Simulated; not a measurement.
# VRh2Sn, r2SCAN: a self-consistent calculation at fixed positions

Program: an electronic-structure code (development build), plane waves with its own PAW datasets. The cell is strained, with displaced atoms. It was generated, and needn't be a real material.

## Input

Lengths are in Å, energies in eV and positions fractional. Keys for the starting density, mixing and convergence are left out.

```yaml
crystal:
  lattice:
    - [0.080896, 3.124162, 2.957127]
    - [3.164464, 0.028383, 3.00964]
    - [3.17939, 3.1916, 0.013458]
  atoms:
    - { symbol: V, position: [0.5056, 0.479472, 0.507989] }
    - { symbol: Rh, position: [0.260955, 0.285382, 0.25572] }
    - { symbol: Rh, position: [0.762044, 0.759677, 0.760194] }
    - { symbol: Sn, position: [0.974018, 0.988005, 0.028715] }
kpoints:
  mp_grid: { grid: [5, 5, 5], shift: [0.5, 0.0, 0.0] }
magnetization:
  spin_polarized: false
scf:
  occupations: { method: fermi_dirac }
  lower_state_search: "off"
hamiltonian:
  pseudopotentials: { kind: paw }
  xc: r2scan
basis:
  ecutwfc: 500
```

## Result

- Free energy: -21787.2128 eV per cell, -5446.8032 eV per atom (its zero depends on the PAW datasets)
- Energy extrapolated to zero smearing: -21787.1282 eV per cell
- Valence electrons: 61
- k-points at the start of the run: 63
- Spin: not polarised

Electrons near each atom are the smooth valence density's integral over a sphere (radii in Å: V 1.40, Rh 1.40, Sn 1.40). The spheres may overlap, only waves up to 11 Å⁻¹ are summed, and the values aren't ionic charges.

| Atom | Electrons |
|---|---|
| V 1 | 12.29 |
| Rh 2 | 16.62 |
| Rh 3 | 16.57 |
| Sn 4 | 12.70 |

Long-wave Fourier components of the smooth valence density, as its integral over the cell times exp(-iG·r), in electrons:

| h k l | d, Å | Re | Im |
|---|---|---|---|
| 1 1 1 | 3.603 | 1.53 | -0.28 |
| 0 0 1 | 3.581 | 0.24 | -1.23 |
| 0 1 0 | 3.564 | -1.89 | -0.22 |
| 1 0 0 | 3.481 | -0.05 | 1.81 |
| 1 0 1 | 3.142 | -5.14 | 1.86 |
| 0 1 1 | 3.130 | -4.87 | 4.06 |
| 1 1 0 | 2.976 | -4.79 | 7.30 |
| 1 1 2 | 2.252 | 27.5 | -5.65 |
| 1 -1 0 | 2.184 | 27.0 | 0.53 |
| 1 2 1 | 2.181 | 25.7 | -4.08 |
| 0 1 -1 | 2.175 | 26.7 | 1.19 |
| 2 1 1 | 2.147 | 25.6 | -3.58 |
| 1 0 -1 | 2.133 | 26.1 | 1.67 |
| 1 2 2 | 1.904 | -1.85 | -0.21 |

This state isn't known to be the ground state.
